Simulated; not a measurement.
# VBr2, PBE: a self-consistent calculation at fixed positions

Program: an electronic-structure code (development build), plane waves with its own PAW datasets. The cell is a known structure type with other elements put in, then strained and with its atoms displaced. It was generated, and needn't be a real material.

## Input

Lengths are in Å, energies in eV and positions fractional. Keys for the starting density, mixing and convergence are left out.

```yaml
crystal:
  lattice:
    - [1.911759, 3.353175, 0.013976]
    - [-1.988821, 3.397667, 0.046763]
    - [-0.053097, 0.05679, 6.218468]
  atoms:
    - { symbol: V, position: [0.997377, 0.012204, 0.010617] }
    - { symbol: Br, position: [0.229493, 0.380209, 0.247964] }
    - { symbol: Br, position: [0.701921, 0.687909, 0.758173] }
kpoints:
  mp_grid: { grid: [5, 5, 3], shift: [0.0, 0.0, 0.5] }
magnetization:
  spin_polarized: false
scf:
  occupations: { method: fermi_dirac }
  lower_state_search: "off"
hamiltonian:
  pseudopotentials: { kind: paw }
  xc: pbe
basis:
  ecutwfc: 420
```

## Result

- Free energy: -8479.7553 eV per cell, -2826.5851 eV per atom (its zero depends on the PAW datasets)
- Energy extrapolated to zero smearing: -8479.6424 eV per cell
- Valence electrons: 27
- k-points at the start of the run: 38
- Spin: not polarised

Electrons near each atom are the smooth valence density's integral over a sphere (radii in Å: V 1.40, Br 1.40). The spheres may overlap, only waves up to 11 Å⁻¹ are summed, and the values aren't ionic charges.

| Atom | Electrons |
|---|---|
| V 1 | 11.79 |
| Br 2 | 6.10 |
| Br 3 | 6.07 |

Long-wave Fourier components of the smooth valence density, as the integral over the cell of the density times exp(-iG·r), in electrons:

| h k l | d, Å | Re | Im |
|---|---|---|---|
| 0 0 1 | 6.217 | 11.7 | -0.76 |
| 0 1 0 | 3.410 | 5.11 | 0.17 |
| 1 1 0 | 3.374 | 3.63 | -0.55 |
| 1 0 0 | 3.344 | 8.36 | 0.01 |
| 0 0 2 | 3.108 | 2.39 | -0.91 |
| 0 1 1 | 3.020 | 3.54 | -0.05 |
| 1 1 1 | 2.988 | 11.6 | -1.12 |
| 0 1 -1 | 2.960 | 12.5 | -0.92 |
| 1 0 -1 | 2.951 | 13.5 | 1.94 |
| 1 1 -1 | 2.944 | 4.56 | -0.03 |
| 1 0 1 | 2.938 | 2.86 | -1.50 |
| 0 1 2 | 2.325 | 8.05 | -1.77 |
| 1 1 2 | 2.307 | 8.84 | -1.37 |
| 1 0 -2 | 2.283 | 7.05 | 1.12 |

This state isn't known to be the ground state.
